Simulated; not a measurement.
# Cr2Li2S4, revPBE +U: a self-consistent calculation at fixed positions

Program: an electronic-structure code (development build), plane waves with its own PAW datasets. The cell is a crystal's, with a point defect. It was generated, and needn't be a real material.

## Input

Lengths are in Å, energies in eV and positions fractional. Keys for the starting density, mixing and convergence are left out.

```yaml
crystal:
  lattice:
    - [5.241345, 3.031503, -0.010948]
    - [-1.741316, 3.02146, -0.00313]
    - [1.743205, 3.016255, 6.05243]
  atoms:
    - { symbol: Cr, position: [0.01055, 0.955406, 0.993711] }
    - { symbol: Cr, position: [0.505122, 0.478143, 0.002786] }
    - { symbol: Li, position: [0.056178, 0.387271, 0.229189] }
    - { symbol: S, position: [0.547407, 0.871762, 0.244077] }
    - { symbol: S, position: [0.448776, 0.126184, 0.784057] }
    - { symbol: S, position: [0.951582, 0.602595, 0.770923] }
    - { symbol: S, position: [0.246196, 0.262353, 0.503187] }
    - { symbol: Li, position: [0.741188, 0.73308, 0.519935] }
kpoints:
  mp_grid: { grid: [4, 5, 3], shift: [0.5, 0.5, 0.5] }
magnetization:
  spin_polarized: false
scf:
  occupations: { method: fermi_dirac, width: 0.0133 }
  lower_state_search: "off"
hamiltonian:
  pseudopotentials: { kind: paw }
  xc: revpbe
  hubbard:
    projectors: all-electron-ortho-atomic
    sites: [{ species: Cr, l: d, u_eff: 4.79 }]
basis:
  ecutwfc: 420
```

## Result

- Free energy: -10780.4993 eV per cell, -1347.5624 eV per atom (its zero depends on the PAW datasets)
- Energy extrapolated to zero smearing: -10780.4991 eV per cell
- Valence electrons: 58
- k-points at the start of the run: 30
- Spin: not polarised

Electrons near each atom are the smooth valence density's integral over a sphere (radii in Å: Cr 1.40, Li 1.40, S 1.32). The spheres may overlap, only waves up to 11 Å⁻¹ are summed, and the values aren't ionic charges.

| Atom | Electrons |
|---|---|
| Cr 1 | 13.31 |
| Cr 2 | 13.31 |
| Li 3 | 2.91 |
| S 4 | 5.34 |
| S 5 | 5.50 |
| S 6 | 5.39 |
| S 7 | 5.15 |
| Li 8 | 2.71 |

Eigenvalues of the Hubbard occupation matrices (for one spin):

- Cr 1 3d: 0.06 0.13 0.59 0.89 0.93
- Cr 2 3d: 0.09 0.17 0.34 0.93 0.96

Long-wave Fourier components of the smooth valence density, as the integral over the cell of the density times exp(-iG·r), in electrons:

| h k l | d, Å | Re | Im |
|---|---|---|---|
| 0 0 1 | 6.059 | 19.8 | 2.99 |
| 1 0 0 | 5.424 | -2.23 | -2.22 |
| 1 0 1 | 5.409 | 0.22 | 4.48 |
| 1 0 -1 | 3.366 | -0.08 | -0.94 |
| 1 0 2 | 3.355 | 1.55 | -1.40 |
| 0 1 0 | 3.353 | -0.27 | 0.90 |
| 0 1 1 | 3.350 | 1.25 | 1.72 |
| 0 0 2 | 3.030 | 13.7 | 0.97 |
| 2 0 1 | 3.027 | 18.4 | -0.50 |
| 1 1 1 | 3.024 | 17.8 | 2.53 |
| 1 -1 0 | 3.020 | 17.7 | -5.24 |
| 2 0 0 | 2.712 | 20.2 | -2.03 |
| 1 1 0 | 2.709 | 5.90 | 2.68 |
| 2 0 2 | 2.704 | 6.28 | -0.49 |

This state isn't known to be the ground state. Spin polarisation was switched off, and a magnetic state may lie much lower.
